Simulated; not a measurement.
# ReB2, r2SCAN: a self-consistent calculation at fixed positions

Program: an electronic-structure code (development build), plane waves with its own PAW datasets. The cell is a known structure type with other elements put in, at an estimated volume. It was generated, and needn't be a real material.

## Input

Lengths are in Å, energies in eV and positions fractional. Keys for the starting density, mixing and convergence are left out.

```yaml
crystal:
  lattice:
    - [3.051077, 0.0, 0.0]
    - [-1.525539, 2.642313, 0.0]
    - [0.0, 0.0, 3.114099]
  atoms:
    - { symbol: Re, position: [0.0, 0.0, 0.0] }
    - { symbol: B, position: [0.3333, 0.6667, 0.5] }
    - { symbol: B, position: [0.6666, 0.3333, 0.5] }
kpoints:
  mp_grid: { grid: [7, 7, 6], shift: [0.0, 0.0, 0.0] }
magnetization:
  spin_polarized: false
scf:
  occupations: { method: cold, width: 0.288 }
  lower_state_search: "off"
hamiltonian:
  pseudopotentials: { kind: paw }
  xc: r2scan
basis:
  ecutwfc: 500
```

## Result

- Free energy: -11192.8662 eV per cell, -3730.9554 eV per atom (its zero depends on the PAW datasets)
- Energy extrapolated to zero smearing: -11192.8589 eV per cell
- Valence electrons: 21
- k-points at the start of the run: 64
- Spin: not polarised

Electrons near each atom are the smooth valence density's integral over a sphere (radii in Å: Re 1.40, B 1.15). The spheres may overlap, only waves up to 11 Å⁻¹ are summed, and the values aren't ionic charges.

| Atom | Electrons |
|---|---|
| Re 1 | 14.14 |
| B 2 | 3.60 |
| B 3 | 3.60 |

Long-wave Fourier components of the smooth valence density, as its integral over the cell times exp(-iG·r), in electrons:

| h k l | d, Å | Re | Im |
|---|---|---|---|
| 0 0 1 | 3.114 | 5.63 | 0.00 |
| 0 1 0 | 2.642 | 5.99 | 0.00 |
| 1 0 0 | 2.642 | 5.99 | 0.00 |
| 1 -1 0 | 2.642 | 5.99 | 0.00 |
| 0 1 1 | 2.015 | 5.15 | 0.00 |
| 0 1 -1 | 2.015 | 5.15 | 0.00 |
| 1 0 1 | 2.015 | 5.15 | 0.00 |
| 1 0 -1 | 2.015 | 5.15 | 0.00 |
| 1 -1 1 | 2.015 | 5.15 | 0.00 |
| 1 -1 -1 | 2.015 | 5.15 | 0.00 |
| 0 0 2 | 1.557 | 2.76 | 0.00 |
| 1 1 0 | 1.526 | 2.51 | 0.00 |
| 1 -2 0 | 1.526 | 2.51 | 0.00 |
| 2 -1 0 | 1.526 | 2.51 | 0.00 |

This state isn't known to be the ground state.
